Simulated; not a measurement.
# Br2Se8Rb2, PBE: a self-consistent calculation at fixed positions

Program: an electronic-structure code (development build), plane waves with its own PAW datasets. The cell is a known structure type with other elements put in, then strained and with its atoms displaced. It was generated, and needn't be a real material.

## Input

Lengths are in Å, energies in eV and positions fractional. Keys for the starting density, mixing and convergence are left out.

```yaml
crystal:
  lattice:
    - [0.053124, 7.306636, 0.033388]
    - [7.299082, 0.053124, -0.015143]
    - [3.6898, 3.64968, -6.650979]
  atoms:
    - { symbol: Br, position: [0.49164, 0.991541, 0.020998] }
    - { symbol: Br, position: [0.010705, 0.488472, 0.010609] }
    - { symbol: Se, position: [0.742572, 0.270896, 0.777915] }
    - { symbol: Se, position: [0.284524, 0.469688, 0.764094] }
    - { symbol: Se, position: [0.457292, 0.947873, 0.784187] }
    - { symbol: Se, position: [0.972348, 0.771471, 0.767297] }
    - { symbol: Se, position: [0.744486, 0.517103, 0.230167] }
    - { symbol: Se, position: [0.225976, 0.722785, 0.256488] }
    - { symbol: Se, position: [0.023418, 0.234863, 0.241287] }
    - { symbol: Se, position: [0.52919, 0.035258, 0.230489] }
    - { symbol: Rb, position: [0.999392, 0.970707, 0.013819] }
    - { symbol: Rb, position: [0.491328, 0.504485, 0.998833] }
kpoints:
  mp_grid: { grid: [3, 3, 3], shift: [0.5, 0.0, 0.5] }
magnetization:
  spin_polarized: false
scf:
  occupations: { method: fermi_dirac }
  lower_state_search: "off"
hamiltonian:
  pseudopotentials: { kind: paw }
  xc: pbe
basis:
  ecutwfc: 420
```

## Result

- Free energy: -55840.6246 eV per cell, -4653.3854 eV per atom (its zero depends on the PAW datasets)
- Energy extrapolated to zero smearing: -55840.5109 eV per cell
- Valence electrons: 160
- k-points at the start of the run: 14
- Spin: not polarised

Electrons near each atom are the smooth valence density's integral over a sphere (radii in Å: Br 1.40, Se 1.40, Rb 1.40). The spheres may overlap, only waves up to 11 Å⁻¹ are summed, and the values aren't ionic charges.

| Atom | Electrons |
|---|---|
| Br 1 | 7.11 |
| Br 2 | 7.20 |
| Se 3 | 15.03 |
| Se 4 | 15.02 |
| Se 5 | 15.01 |
| Se 6 | 14.95 |
| Se 7 | 15.17 |
| Se 8 | 15.04 |
| Se 9 | 15.27 |
| Se 10 | 15.25 |
| Rb 11 | 7.56 |
| Rb 12 | 7.60 |

Long-wave Fourier components of the smooth valence density, as its integral over the cell times exp(-iG·r), in electrons:

| h k l | d, Å | Re | Im |
|---|---|---|---|
| 0 0 1 | 6.660 | 38.4 | -2.07 |
| 1 0 0 | 6.430 | -1.74 | -1.44 |
| 0 1 1 | 6.412 | -2.11 | -0.70 |
| 0 1 0 | 6.389 | -1.93 | 1.62 |
| 1 0 1 | 6.381 | -1.33 | -3.13 |
| 1 1 1 | 5.201 | -35.4 | 3.61 |
| 1 -1 0 | 5.126 | -36.6 | -2.58 |
| 1 1 0 | 4.106 | 3.95 | 1.69 |
| 1 1 2 | 4.092 | -3.27 | 4.13 |
| 1 -1 -1 | 4.081 | -2.92 | -6.48 |
| 1 -1 1 | 4.044 | -0.01 | 3.50 |
| 1 0 -1 | 3.810 | -3.90 | 6.74 |
| 0 1 2 | 3.800 | -0.09 | 1.57 |
| 0 1 -1 | 3.786 | 4.34 | -0.28 |

This state isn't known to be the ground state.
